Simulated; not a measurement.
# P8W4, PBE: a self-consistent calculation at fixed positions

Program: an electronic-structure code (development build), plane waves with its own PAW datasets. The cell is strained, with displaced atoms. It was generated, and needn't be a real material.

## Input

Lengths are in Å, energies in eV and positions fractional. Keys for the starting density, mixing and convergence are left out.

```yaml
crystal:
  lattice:
    - [6.323353, 0.098335, 0.057265]
    - [1.494153, -5.559392, -0.063955]
    - [-0.044992, -0.06976, -4.91353]
  atoms:
    - { symbol: P, position: [0.183458, 0.15802, 0.885643] }
    - { symbol: P, position: [0.714968, 0.121999, 0.878102] }
    - { symbol: P, position: [0.292039, 0.872003, 0.36324] }
    - { symbol: P, position: [0.797698, 0.859178, 0.38713] }
    - { symbol: P, position: [0.149825, 0.403409, 0.211312] }
    - { symbol: P, position: [0.650357, 0.415705, 0.191118] }
    - { symbol: P, position: [0.332223, 0.591496, 0.695281] }
    - { symbol: P, position: [0.844165, 0.593487, 0.675951] }
    - { symbol: W, position: [0.046339, 0.811451, 0.988431] }
    - { symbol: W, position: [0.549507, 0.818038, 0.01585] }
    - { symbol: W, position: [0.459816, 0.165699, 0.520638] }
    - { symbol: W, position: [0.951028, 0.178443, 0.511986] }
kpoints:
  mp_grid: { grid: [3, 3, 4], shift: [0.5, 0.5, 0.0] }
magnetization:
  spin_polarized: false
scf:
  occupations: { method: fermi_dirac }
  lower_state_search: "off"
hamiltonian:
  pseudopotentials: { kind: paw }
  xc: pbe
basis:
  ecutwfc: 420
```

## Result

- Free energy: -47587.9577 eV per cell, -3965.6631 eV per atom (its zero depends on the PAW datasets)
- Energy extrapolated to zero smearing: -47587.9217 eV per cell
- Valence electrons: 96
- k-points at the start of the run: 19
- Spin: not polarised

Electrons near each atom are the smooth valence density's integral over a sphere (radii in Å: P 1.39, W 1.40). The spheres may overlap, only waves up to 11 Å⁻¹ are summed, and the values aren't ionic charges.

| Atom | Electrons |
|---|---|
| P 1 | 5.27 |
| P 2 | 5.39 |
| P 3 | 5.29 |
| P 4 | 5.42 |
| P 5 | 4.95 |
| P 6 | 4.82 |
| P 7 | 4.81 |
| P 8 | 5.04 |
| W 9 | 12.84 |
| W 10 | 12.84 |
| W 11 | 12.80 |
| W 12 | 12.93 |

Long-wave Fourier components of the smooth valence density, as its integral over the cell times exp(-iG·r), in electrons:

| h k l | d, Å | Re | Im |
|---|---|---|---|
| 1 0 0 | 6.131 | 0.99 | 0.92 |
| 0 1 0 | 5.580 | 16.9 | 0.79 |
| 0 0 1 | 4.912 | -0.37 | 1.51 |
| 1 1 0 | 4.746 | -1.10 | 0.21 |
| 1 0 -1 | 3.880 | -0.19 | -1.92 |
| 1 0 1 | 3.788 | 0.22 | 0.90 |
| 0 1 1 | 3.739 | 0.98 | 25.7 |
| 1 -1 0 | 3.700 | -0.85 | 0.98 |
| 0 1 -1 | 3.637 | -2.88 | 23.7 |
| 1 1 1 | 3.421 | -1.75 | 1.02 |
| 1 1 -1 | 3.405 | 2.43 | -0.49 |
| 2 0 0 | 3.065 | 16.5 | -0.95 |
| 2 1 0 | 3.017 | 17.3 | 0.26 |
| 1 -1 -1 | 3.004 | -0.04 | 0.28 |

This state isn't known to be the ground state.
